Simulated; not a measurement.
# N8, r2SCAN: a self-consistent calculation at fixed positions

Program: an electronic-structure code (development build), plane waves with its own PAW datasets. The cell is disordered. It was generated, and needn't be a real material.

## Input

Lengths are in Å, energies in eV and positions fractional. Keys for the starting density, mixing and convergence are left out.

```yaml
crystal:
  lattice:
    - [5.163191, 0.193724, -0.608153]
    - [0.837996, 5.849657, 0.46899]
    - [-0.240776, -0.954316, 6.426777]
  atoms:
    - { symbol: "N", position: [0.378315, 0.88139, 0.375519] }
    - { symbol: "N", position: [0.622757, 0.458848, 0.181254] }
    - { symbol: "N", position: [0.70491, 0.274763, 0.607206] }
    - { symbol: "N", position: [0.523428, 0.723668, 0.803665] }
    - { symbol: "N", position: [0.083356, 0.575579, 0.963066] }
    - { symbol: "N", position: [0.965861, 0.077484, 0.003927] }
    - { symbol: "N", position: [0.175357, 0.367417, 0.368318] }
    - { symbol: "N", position: [0.932744, 0.791419, 0.561726] }
kpoints:
  mp_grid: { grid: [4, 3, 3], shift: [0.0, 0.5, 0.0] }
magnetization:
  spin_polarized: false
scf:
  occupations: { method: fermi_dirac, width: 0.1486 }
  lower_state_search: "off"
hamiltonian:
  pseudopotentials: { kind: paw }
  xc: r2scan
basis:
  ecutwfc: 500
```

## Result

- Free energy: -3022.7108 eV per cell, -377.8388 eV per atom (its zero depends on the PAW datasets)
- Energy extrapolated to zero smearing: -3022.1177 eV per cell
- Valence electrons: 40
- k-points at the start of the run: 19
- Spin: not polarised

Electrons near each atom are the smooth valence density's integral over a sphere (radii in Å: N 1.02). The spheres may overlap, only waves up to 11 Å⁻¹ are summed, and the values aren't ionic charges.

| Atom | Electrons |
|---|---|
| N 1 | 3.91 |
| N 2 | 3.91 |
| N 3 | 3.91 |
| N 4 | 3.91 |
| N 5 | 3.91 |
| N 6 | 3.92 |
| N 7 | 3.91 |
| N 8 | 3.91 |

Long-wave Fourier components of the smooth valence density, as its integral over the cell times exp(-iG·r), in electrons:

| h k l | d, Å | Re | Im |
|---|---|---|---|
| 0 0 1 | 6.413 | -1.66 | -0.88 |
| 0 1 0 | 5.838 | -4.23 | 2.76 |
| 1 0 0 | 5.072 | 2.07 | 1.43 |
| 0 1 -1 | 4.421 | 1.85 | -1.49 |
| 1 0 -1 | 4.300 | 7.98 | -0.80 |
| 0 1 1 | 4.220 | -6.60 | 2.16 |
| 1 1 0 | 4.171 | 4.28 | -2.05 |
| 1 1 -1 | 3.774 | 5.56 | -3.10 |
| 1 0 1 | 3.719 | -1.82 | 0.97 |
| 1 -1 0 | 3.559 | -1.13 | 1.74 |
| 1 1 1 | 3.272 | 0.71 | -0.25 |
| 1 -1 -1 | 3.217 | 3.68 | 4.48 |
| 0 0 2 | 3.207 | 4.27 | 1.88 |
| 1 -1 1 | 3.017 | 0.81 | 2.37 |

This state isn't known to be the ground state.
